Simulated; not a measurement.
# Pt4Na2, a composed functional: a self-consistent calculation at fixed positions

Program: an electronic-structure code (development build), plane waves with its own PAW datasets. The cell matches entry 2020042 of the Crystallography Open Database, at 1.041 times its volume per atom.

## Input

Lengths are in Å, energies in eV and positions fractional. Keys for the starting density, mixing and convergence are left out.

```yaml
crystal:
  lattice:
    - [0.0, 3.791454, 3.791454]
    - [3.791454, 0.0, 3.791454]
    - [3.791454, 3.791454, 0.0]
  atoms:
    - { symbol: Pt, position: [0.5, 0.5, 0.5] }
    - { symbol: Pt, position: [0.0, 0.5, 0.5] }
    - { symbol: Pt, position: [0.5, 0.5, 0.0] }
    - { symbol: Pt, position: [0.5, 0.0, 0.5] }
    - { symbol: Na, position: [0.125, 0.125, 0.125] }
    - { symbol: Na, position: [0.875, 0.875, 0.875] }
kpoints:
  mp_grid: { grid: [4, 4, 4], shift: [0.0, 0.0, 0.0] }
magnetization:
  spin_polarized: false
scf:
  occupations: { method: methfessel_paxton, width: 0.0316 }
  lower_state_search: "off"
hamiltonian:
  pseudopotentials: { kind: paw }
  xc:
    exchange: { pbe: { weight: 1.0, kappa: 0.712, mu: 0.2379 } }
    correlation: lda
basis:
  ecutwfc: 420
```

## Result

- Free energy: -53557.4062 eV per cell, -8926.2344 eV per atom (its zero depends on the PAW datasets)
- Energy extrapolated to zero smearing: -53557.4057 eV per cell
- Valence electrons: 90
- k-points at the start of the run: 8
- Spin: not polarised

Electrons near each atom are the smooth valence density's integral over a sphere (radii in Å: Pt 1.40, Na 1.40). The spheres may overlap, only waves up to 11 Å⁻¹ are summed, and the values aren't ionic charges.

| Atom | Electrons |
|---|---|
| Pt 1 | 17.07 |
| Pt 2 | 17.07 |
| Pt 3 | 17.07 |
| Pt 4 | 17.07 |
| Na 5 | 8.35 |
| Na 6 | 8.35 |

Long-wave Fourier components of the smooth valence density, as its integral over the cell times exp(-iG·r), in electrons:

| h k l | d, Å | Re | Im |
|---|---|---|---|
| 0 1 0 | 4.378 | -17.4 | 0.00 |
| 1 0 0 | 4.378 | -17.4 | 0.00 |
| 1 1 1 | 4.378 | 17.4 | 0.00 |
| 0 0 1 | 4.378 | -17.4 | 0.00 |
| 1 -1 0 | 2.681 | 12.5 | 0.00 |
| 1 2 1 | 2.681 | -12.5 | 0.00 |
| 2 1 1 | 2.681 | -12.5 | 0.00 |
| 0 1 -1 | 2.681 | 12.5 | 0.00 |
| 1 0 -1 | 2.681 | 12.5 | 0.00 |
| 1 1 2 | 2.681 | -12.5 | 0.00 |
| 0 2 1 | 2.286 | -24.2 | 0.00 |
| 2 0 1 | 2.286 | -24.2 | 0.00 |
| 2 2 1 | 2.286 | -24.2 | 0.00 |
| 1 1 -1 | 2.286 | 24.2 | 0.00 |

This state isn't known to be the ground state.
